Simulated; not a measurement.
# H2Hf2Y, HSE06: a self-consistent calculation at fixed positions

Program: an electronic-structure code (development build), plane waves with its own PAW datasets. The cell is a known structure type with other elements put in, at an estimated volume. It was generated, and needn't be a real material.

## Input

Lengths are in Å, energies in eV and positions fractional. Keys for the starting density, mixing and convergence are left out.

```yaml
crystal:
  lattice:
    - [2.302738, 3.988455, 0.0]
    - [-2.302738, 3.988455, 0.0]
    - [0.0, 0.0, 4.805051]
  atoms:
    - { symbol: H, position: [0.3333, 0.3334, 0.0976] }
    - { symbol: H, position: [0.6667, 0.6666, 0.9024] }
    - { symbol: Hf, position: [0.3333, 0.3334, 0.4589] }
    - { symbol: Hf, position: [0.6667, 0.6666, 0.5411] }
    - { symbol: "Y", position: [0.0, 0.0, 0.0] }
kpoints:
  mp_grid: { grid: [3, 3, 3], shift: [0, 0, 0] }
magnetization:
  spin_polarized: false
scf:
  occupations: { method: fermi_dirac }
hamiltonian:
  pseudopotentials: { kind: paw }
  xc: hse06
basis:
  ecutwfc: 420
```

## Result

The hybrid ran on the mesh above. Its free energy and density were then corrected to a 5×5×4 mesh, by adding the change that a PBE run showed between the two meshes.

- Free energy: -35322.6470 eV per cell, -7064.5294 eV per atom (its zero depends on the PAW datasets)
- Valence electrons: 65
- k-points at the start of the run: 10
- Spin: not polarised

Electrons near each atom are the smooth valence density's integral over a sphere (radii in Å: H 0.66, Hf 1.40, Y 1.40). The spheres may overlap, only waves up to 11 Å⁻¹ are summed, and the values aren't ionic charges.

| Atom | Electrons |
|---|---|
| H 1 | 0.70 |
| H 2 | 0.70 |
| Hf 3 | 24.33 |
| Hf 4 | 24.33 |
| Y 5 | 8.68 |

Long-wave Fourier components of the smooth valence density, as its integral over the cell times exp(-iG·r), in electrons:

| h k l | d, Å | Re | Im |
|---|---|---|---|
| 0 0 1 | 4.805 | -33.0 | 0.00 |
| 0 1 0 | 3.989 | -14.3 | 0.00 |
| 1 0 0 | 3.989 | -14.3 | 0.00 |
| 1 1 0 | 3.989 | -14.3 | 0.00 |
| 0 1 1 | 3.069 | 13.1 | 0.00 |
| 0 1 -1 | 3.069 | 30.3 | 0.00 |
| 1 1 1 | 3.069 | 30.3 | 0.00 |
| 1 1 -1 | 3.069 | 13.1 | 0.00 |
| 1 0 1 | 3.069 | 13.1 | 0.00 |
| 1 0 -1 | 3.069 | 30.3 | 0.00 |
| 0 0 2 | 2.402 | 29.8 | 0.00 |
| 1 2 0 | 2.303 | 33.0 | 0.00 |
| 1 -1 0 | 2.303 | 33.0 | 0.00 |
| 2 1 0 | 2.303 | 33.0 | 0.00 |

This state isn't known to be the ground state.
